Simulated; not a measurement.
# La4Ge4, a composed functional: a self-consistent calculation at fixed positions

Program: an electronic-structure code (development build), plane waves with its own PAW datasets. The cell is a known structure type with other elements put in, at an estimated volume. It was generated, and needn't be a real material.

## Input

Lengths are in Å, energies in eV and positions fractional. Keys for the starting density, mixing and convergence are left out.

```yaml
crystal:
  lattice:
    - [8.519249, 0.0, 0.0]
    - [0.0, 4.056301, 0.0]
    - [0.0, 0.0, 6.120033]
  atoms:
    - { symbol: La, position: [0.1801, 0.25, 0.1136] }
    - { symbol: La, position: [0.3199, 0.75, 0.6136] }
    - { symbol: La, position: [0.6801, 0.25, 0.3864] }
    - { symbol: La, position: [0.8199, 0.75, 0.8864] }
    - { symbol: Ge, position: [0.0303, 0.25, 0.6087] }
    - { symbol: Ge, position: [0.4697, 0.75, 0.1087] }
    - { symbol: Ge, position: [0.5303, 0.25, 0.8913] }
    - { symbol: Ge, position: [0.9697, 0.75, 0.3913] }
kpoints:
  mp_grid: { grid: [2, 5, 3], shift: [0.5, 0.5, 0.0] }
magnetization:
  spin_polarized: false
scf:
  occupations: { method: fermi_dirac }
  lower_state_search: "off"
hamiltonian:
  pseudopotentials: { kind: paw }
  xc: { exchange: r2scan, correlation: pbe }
basis:
  ecutwfc: 500
```

## Result

- Free energy: -42272.6535 eV per cell, -5284.0817 eV per atom (its zero depends on the PAW datasets)
- Energy extrapolated to zero smearing: -42272.5427 eV per cell
- Valence electrons: 100
- k-points at the start of the run: 6
- Spin: not polarised

Electrons near each atom are the smooth valence density's integral over a sphere (radii in Å: La 1.40, Ge 1.40). The spheres may overlap, only waves up to 11 Å⁻¹ are summed, and the values aren't ionic charges.

| Atom | Electrons |
|---|---|
| La 1 | 8.22 |
| La 2 | 8.22 |
| La 3 | 8.22 |
| La 4 | 8.22 |
| Ge 5 | 13.15 |
| Ge 6 | 13.15 |
| Ge 7 | 13.15 |
| Ge 8 | 13.15 |

Long-wave Fourier components of the smooth valence density, as its integral over the cell times exp(-iG·r), in electrons:

| h k l | d, Å | Re | Im |
|---|---|---|---|
| 1 0 1 | 4.970 | -27.3 | 0.00 |
| 1 0 -1 | 4.970 | -27.3 | 0.00 |
| 2 0 0 | 4.260 | 26.3 | 0.00 |
| 2 0 1 | 3.496 | -0.17 | 0.00 |
| 2 0 -1 | 3.496 | 0.17 | 0.00 |
| 0 1 1 | 3.381 | 13.9 | 0.00 |
| 0 1 -1 | 3.381 | -13.9 | 0.00 |
| 1 1 1 | 3.143 | -5.69 | 0.00 |
| 1 1 -1 | 3.143 | -5.69 | 0.00 |
| 1 -1 1 | 3.143 | 5.69 | 0.00 |
| 1 -1 -1 | 3.143 | 5.69 | 0.00 |
| 0 0 2 | 3.060 | 9.97 | 0.00 |
| 2 1 0 | 2.938 | -25.9 | 0.00 |
| 2 -1 0 | 2.938 | 25.9 | 0.00 |

This state isn't known to be the ground state.
